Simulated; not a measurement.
# Ge4, a composed functional: a self-consistent calculation at fixed positions

Program: an electronic-structure code (development build), plane waves with its own PAW datasets. The cell is a known structure type with other elements put in, at an estimated volume, with no exact symmetry. It was generated, and needn't be a real material.

## Input

Lengths are in Å, energies in eV and positions fractional. Keys for the starting density, mixing and convergence are left out.

```yaml
crystal:
  lattice:
    - [4.3439567, -0.04790608, -0.07882867]
    - [-0.04790608, 4.26973518, -0.11566612]
    - [-0.07559348, -0.11091861, 4.0848056]
  atoms:
    - { symbol: Ge, position: [0.009432, 0.54985, 0.473565] }
    - { symbol: Ge, position: [0.513215, 0.034885, 0.497478] }
    - { symbol: Ge, position: [0.989489, 0.972632, 0.978364] }
    - { symbol: Ge, position: [0.486911, 0.542705, 0.021113] }
kpoints:
  mp_grid: { grid: [4, 4, 5], shift: [0.5, 0.0, 0.5] }
magnetization:
  spin_polarized: false
scf:
  occupations: { method: fermi_dirac, width: 0.0556 }
  lower_state_search: "off"
hamiltonian:
  pseudopotentials: { kind: paw }
  xc: { exchange: { rpbe: 0.56, b88: 0.44 }, correlation: pbe }
basis:
  ecutwfc: 420
```

## Result

- Free energy: -17209.1466 eV per cell, -4302.2867 eV per atom (its zero depends on the PAW datasets)
- Energy extrapolated to zero smearing: -17209.1373 eV per cell
- Valence electrons: 56
- k-points at the start of the run: 40
- Spin: not polarised

Electrons near each atom are the smooth valence density's integral over a sphere (radii in Å: Ge 1.40). The spheres may overlap, only waves up to 11 Å⁻¹ are summed, and the values aren't ionic charges.

| Atom | Electrons |
|---|---|
| Ge 1 | 12.76 |
| Ge 2 | 12.71 |
| Ge 3 | 12.78 |
| Ge 4 | 12.72 |

Long-wave Fourier components of the smooth valence density, as its integral over the cell times exp(-iG·r), in electrons:

| h k l | d, Å | Re | Im |
|---|---|---|---|
| 1 0 0 | 4.341 | 0.05 | 0.09 |
| 0 1 0 | 4.264 | 0.52 | 5.97 |
| 0 0 1 | 4.078 | -0.04 | -1.99 |
| 1 -1 0 | 3.079 | -0.23 | -1.46 |
| 0 1 -1 | 3.031 | -0.73 | -0.56 |
| 1 0 -1 | 3.030 | 0.40 | -1.53 |
| 1 1 0 | 3.006 | 0.67 | 6.86 |
| 1 0 1 | 2.918 | -0.16 | 0.73 |
| 0 1 1 | 2.870 | 0.41 | 7.02 |
| 1 1 -1 | 2.498 | 32.6 | -6.66 |
| 1 -1 1 | 2.473 | 33.0 | 6.86 |
| 1 -1 -1 | 2.442 | 32.5 | 3.65 |
| 1 1 1 | 2.349 | 31.4 | -3.57 |
| 2 0 0 | 2.170 | 30.7 | 0.09 |

This state isn't known to be the ground state.
